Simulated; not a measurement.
# Co2Si2Ho2, PBE +U: a self-consistent calculation at fixed positions

Program: an electronic-structure code (development build), plane waves with its own PAW datasets. The cell is a known structure type with other elements put in, at an estimated volume. It was generated, and needn't be a real material.

## Input

Lengths are in Å, energies in eV and positions fractional. Keys for the starting density, mixing and convergence are left out.

```yaml
crystal:
  lattice:
    - [4.14157284, 0.0, 0.0]
    - [-2.07078591, 3.58670994, 0.0]
    - [0.0, 0.0, 7.3631288]
  atoms:
    - { symbol: Co, position: [0.3333, 0.6667, 0.25], spin: 3.0 }
    - { symbol: Co, position: [0.6666, 0.3333, 0.75], spin: 3.0 }
    - { symbol: Si, position: [0.3333, 0.6667, 0.75], spin: 0.0 }
    - { symbol: Si, position: [0.6666, 0.3333, 0.25], spin: 0.0 }
    - { symbol: Ho, position: [0.0, 0.0, 0.0], spin: 4.0 }
    - { symbol: Ho, position: [0.0, 0.0, 0.5], spin: 4.0 }
kpoints:
  mp_grid: { grid: [5, 5, 3], shift: [0.0, 0.0, 0.0] }
magnetization:
  spin_polarized: true
scf:
  occupations: { method: fermi_dirac }
hamiltonian:
  pseudopotentials: { kind: paw }
  xc: pbe
  hubbard:
    projectors: all-electron-ortho-atomic
    sites:
      - { species: Co, l: d, u_eff: 3.55 }
      - { species: Ho, l: f, u_eff: 6.45 }
basis:
  ecutwfc: 420
```

## Result

- Free energy: -34160.4559 eV per cell, -5693.4093 eV per atom (its zero depends on the PAW datasets)
- Energy extrapolated to zero smearing: -34160.4191 eV per cell
- Valence electrons: 84
- k-points at the start of the run: 38 (the crystal's symmetry wasn't imposed)
- Spin: collinear
- Total spin moment of the cell: about 11.8 μB

Electrons near each atom are the smooth valence density's integral over a sphere (radii in Å: Co 1.39, Si 1.40, Ho 1.40). The spheres may overlap, only waves up to 11 Å⁻¹ are summed, and the values aren't ionic charges. The spin moments are the program's own, from other spheres that don't overlap.

| Atom | Electrons | Spin moment, μB |
|---|---|---|
| Co 1 | 16.68 | 1.74 |
| Co 2 | 16.68 | 1.74 |
| Si 3 | 3.54 | 0.00 |
| Si 4 | 3.54 | 0.00 |
| Ho 5 | 18.80 | 4.02 |
| Ho 6 | 18.80 | 4.02 |

Long-wave Fourier components of the smooth valence density, as the integral over the cell of the density times exp(-iG·r), in electrons:

| h k l | d, Å | Re | Im |
|---|---|---|---|
| 0 0 2 | 3.682 | -0.80 | 0.00 |
| 0 1 0 | 3.587 | 14.6 | 0.00 |
| 1 0 0 | 3.587 | 14.6 | -0.01 |
| 1 -1 0 | 3.587 | 14.6 | 0.00 |
| 0 1 1 | 3.224 | 20.3 | 0.00 |
| 0 1 -1 | 3.224 | -20.3 | 0.00 |
| 1 0 1 | 3.224 | -20.3 | -0.01 |
| 1 0 -1 | 3.224 | 20.3 | 0.01 |
| 1 -1 1 | 3.224 | 20.2 | 0.01 |
| 1 -1 -1 | 3.224 | -20.2 | -0.01 |
| 0 1 2 | 2.569 | 35.8 | 0.00 |
| 0 1 -2 | 2.569 | 35.8 | 0.00 |
| 1 0 2 | 2.569 | 35.8 | 0.01 |
| 1 0 -2 | 2.569 | 35.8 | 0.01 |

A later search on this cell and these settings reached a lower state, so the state above isn't the ground state. An open f shell has many self-consistent states, and a run often ends in a higher one.
